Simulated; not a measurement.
# Fe2V2Ge2, a composed functional: a self-consistent calculation at fixed positions

Program: an electronic-structure code (development build), plane waves with its own PAW datasets. The cell is a known structure type with other elements put in, at an estimated volume. It was generated, and needn't be a real material.

## Input

Lengths are in Å, energies in eV and positions fractional. Keys for the starting density, mixing and convergence are left out.

```yaml
crystal:
  lattice:
    - [0.0, 3.72691547, 0.0]
    - [3.72691547, 0.0, 0.0]
    - [1.86345724, 1.86345724, -6.41437045]
  atoms:
    - { symbol: Fe, position: [0.5829, 0.5829, 0.8342] }
    - { symbol: Fe, position: [0.3329, 0.8329, 0.3342] }
    - { symbol: V, position: [0.1686, 0.1686, 0.6628] }
    - { symbol: V, position: [0.9186, 0.4186, 0.1628] }
    - { symbol: Ge, position: [0.0, 0.0, 0.0] }
    - { symbol: Ge, position: [0.75, 0.25, 0.5] }
kpoints:
  mp_grid: { grid: [5, 5, 3], shift: [0.0, 0.0, 0.5] }
magnetization:
  spin_polarized: false
scf:
  occupations: { method: fermi_dirac }
  lower_state_search: "off"
hamiltonian:
  pseudopotentials: { kind: paw }
  xc: { exchange: { rpw86: 0.26, rpbe: 0.74 }, correlation: lda }
basis:
  ecutwfc: 420
```

## Result

- Free energy: -23605.3270 eV per cell, -3934.2212 eV per atom (its zero depends on the PAW datasets)
- Energy extrapolated to zero smearing: -23605.0866 eV per cell
- Valence electrons: 86
- k-points at the start of the run: 24
- Spin: not polarised

Electrons near each atom are the smooth valence density's integral over a sphere (radii in Å: Fe 1.40, V 1.40, Ge 1.40). The spheres may overlap, only waves up to 11 Å⁻¹ are summed, and the values aren't ionic charges.

| Atom | Electrons |
|---|---|
| Fe 1 | 15.40 |
| Fe 2 | 15.40 |
| V 3 | 12.87 |
| V 4 | 12.87 |
| Ge 5 | 13.89 |
| Ge 6 | 13.89 |

Long-wave Fourier components of the smooth valence density, as its integral over the cell times exp(-iG·r), in electrons:

| h k l | d, Å | Re | Im |
|---|---|---|---|
| 0 1 0 | 3.579 | 2.41 | -6.40 |
| 0 1 1 | 3.579 | 2.41 | 6.40 |
| 1 0 0 | 3.579 | 6.40 | 2.41 |
| 1 0 1 | 3.579 | 6.40 | -2.41 |
| 0 0 2 | 3.207 | 0.47 | 5.08 |
| 0 1 2 | 2.810 | -10.1 | -12.6 |
| 0 1 -1 | 2.810 | -10.1 | 12.6 |
| 1 0 -1 | 2.810 | 12.6 | 10.1 |
| 1 0 2 | 2.810 | 12.6 | -10.1 |
| 1 1 0 | 2.438 | 19.8 | -29.4 |
| 1 1 2 | 2.438 | 19.8 | 29.4 |
| 1 -1 1 | 2.438 | 19.8 | 29.4 |
| 1 -1 -1 | 2.438 | 19.8 | -29.4 |
| 0 1 3 | 2.113 | 28.2 | 8.94 |

This state isn't known to be the ground state.
